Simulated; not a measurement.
# Sb2YbZn2, r2SCAN +U: a self-consistent calculation at fixed positions

Program: an electronic-structure code (development build), plane waves with its own PAW datasets. The cell is a known structure type with other elements put in, at an estimated volume. It was generated, and needn't be a real material.

## Input

Lengths are in Å, energies in eV and positions fractional. Keys for the starting density, mixing and convergence are left out.

```yaml
crystal:
  lattice:
    - [4.593982, 0.0, 0.0]
    - [-2.296991, 3.978507, 0.0]
    - [0.0, 0.0, 7.449167]
  atoms:
    - { symbol: Sb, position: [0.6667, 0.3333, 0.24529] }
    - { symbol: Sb, position: [0.3333, 0.6667, 0.75471] }
    - { symbol: Yb, position: [0.0, 0.0, 0.0] }
    - { symbol: Zn, position: [0.6667, 0.3333, 0.6317] }
    - { symbol: Zn, position: [0.3333, 0.6667, 0.3683] }
kpoints:
  mp_grid: { grid: [5, 5, 3], shift: [0.0, 0.0, 0.0] }
magnetization:
  spin_polarized: false
scf:
  occupations: { method: fermi_dirac }
hamiltonian:
  pseudopotentials: { kind: paw }
  xc: r2scan
  hubbard: { projectors: atomic, sites: [{ species: Yb, l: f, u_eff: 4.88 }] }
basis:
  ecutwfc: 500
```

## Result

- Free energy: -33457.6957 eV per cell, -6691.5391 eV per atom (its zero depends on the PAW datasets)
- Energy extrapolated to zero smearing: -33457.6886 eV per cell
- Valence electrons: 78
- k-points at the start of the run: 24
- Spin: not polarised

Electrons near each atom are the smooth valence density's integral over a sphere (radii in Å: Sb 1.40, Yb 1.40, Zn 1.40). The spheres may overlap, only waves up to 11 Å⁻¹ are summed, and the values aren't ionic charges.

| Atom | Electrons |
|---|---|
| Sb 1 | 13.20 |
| Sb 2 | 13.20 |
| Yb 3 | 22.08 |
| Zn 4 | 11.02 |
| Zn 5 | 11.02 |

Eigenvalues of the Hubbard occupation matrices (for one spin):

- Yb 3 4f: 0.99 0.99 0.99 1.00 1.00 1.00 1.00

Long-wave Fourier components of the smooth valence density, as its integral over the cell times exp(-iG·r), in electrons:

| h k l | d, Å | Re | Im |
|---|---|---|---|
| 0 0 1 | 7.449 | 7.87 | 0.00 |
| 1 0 0 | 3.978 | -1.59 | 0.00 |
| 0 1 0 | 3.978 | -1.59 | 0.00 |
| 1 -1 0 | 3.978 | -1.61 | 0.00 |
| 0 0 2 | 3.725 | -4.04 | 0.00 |
| 1 0 1 | 3.509 | 29.5 | 0.00 |
| 1 0 -1 | 3.509 | 17.9 | 0.00 |
| 0 1 1 | 3.509 | 17.9 | 0.00 |
| 0 1 -1 | 3.509 | 29.5 | 0.00 |
| 1 -1 1 | 3.509 | 17.9 | 0.00 |
| 1 -1 -1 | 3.509 | 29.5 | 0.00 |
| 1 0 2 | 2.719 | 39.0 | 0.00 |
| 1 0 -2 | 2.719 | 9.82 | 0.00 |
| 0 1 2 | 2.719 | 9.82 | 0.00 |

This state isn't known to be the ground state.
